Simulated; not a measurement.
# NbPd3, a composed functional: a self-consistent calculation at fixed positions

Program: an electronic-structure code (development build), plane waves with its own PAW datasets. The cell is strained, with displaced atoms. It was generated, and needn't be a real material.

## Input

Lengths are in Å, energies in eV and positions fractional. Keys for the starting density, mixing and convergence are left out.

```yaml
crystal:
  lattice:
    - [0.10377, 3.924145, 0.053504]
    - [3.91318, 0.10377, 0.027256]
    - [1.980444, 1.958933, -4.131478]
  atoms:
    - { symbol: Nb, position: [0.009309, 0.977922, 0.995172] }
    - { symbol: Pd, position: [0.74769, 0.262419, 0.496184] }
    - { symbol: Pd, position: [0.237237, 0.688944, 0.542483] }
    - { symbol: Pd, position: [0.511036, 0.520962, 0.971067] }
kpoints:
  mp_grid: { grid: [5, 5, 4], shift: [0.5, 0.0, 0.0] }
magnetization:
  spin_polarized: false
scf:
  occupations: { method: fermi_dirac, width: 0.0715 }
  lower_state_search: "off"
hamiltonian:
  pseudopotentials: { kind: paw }
  xc: { exchange: r2scan, correlation: pbe }
basis:
  ecutwfc: 500
```

## Result

- Free energy: -25520.1380 eV per cell, -6380.0345 eV per atom (its zero depends on the PAW datasets)
- Energy extrapolated to zero smearing: -25520.1237 eV per cell
- Valence electrons: 67
- k-points at the start of the run: 51
- Spin: not polarised

Electrons near each atom are the smooth valence density's integral over a sphere (radii in Å: Nb 1.40, Pd 1.40). The spheres may overlap, only waves up to 11 Å⁻¹ are summed, and the values aren't ionic charges.

| Atom | Electrons |
|---|---|
| Nb 1 | 11.17 |
| Pd 2 | 17.46 |
| Pd 3 | 17.50 |
| Pd 4 | 17.51 |

Long-wave Fourier components of the smooth valence density, as its integral over the cell times exp(-iG·r), in electrons:

| h k l | d, Å | Re | Im |
|---|---|---|---|
| 0 0 1 | 4.170 | -5.06 | 6.27 |
| 1 0 0 | 3.583 | -4.33 | 0.47 |
| 0 1 0 | 3.557 | -11.1 | 1.90 |
| 0 1 1 | 3.522 | -3.10 | 0.77 |
| 1 0 1 | 3.512 | -2.21 | -1.90 |
| 1 1 1 | 2.843 | -4.69 | -1.26 |
| 1 -1 0 | 2.697 | -4.37 | 1.71 |
| 1 1 0 | 2.381 | 31.6 | 2.12 |
| 1 1 2 | 2.319 | 31.6 | 1.34 |
| 1 0 -1 | 2.296 | -7.14 | 1.22 |
| 0 1 -1 | 2.279 | 2.44 | 5.01 |
| 1 -1 -1 | 2.275 | 30.8 | -1.79 |
| 1 -1 1 | 2.255 | 28.9 | -2.33 |
| 0 1 2 | 2.252 | -2.99 | -1.14 |

This state isn't known to be the ground state.
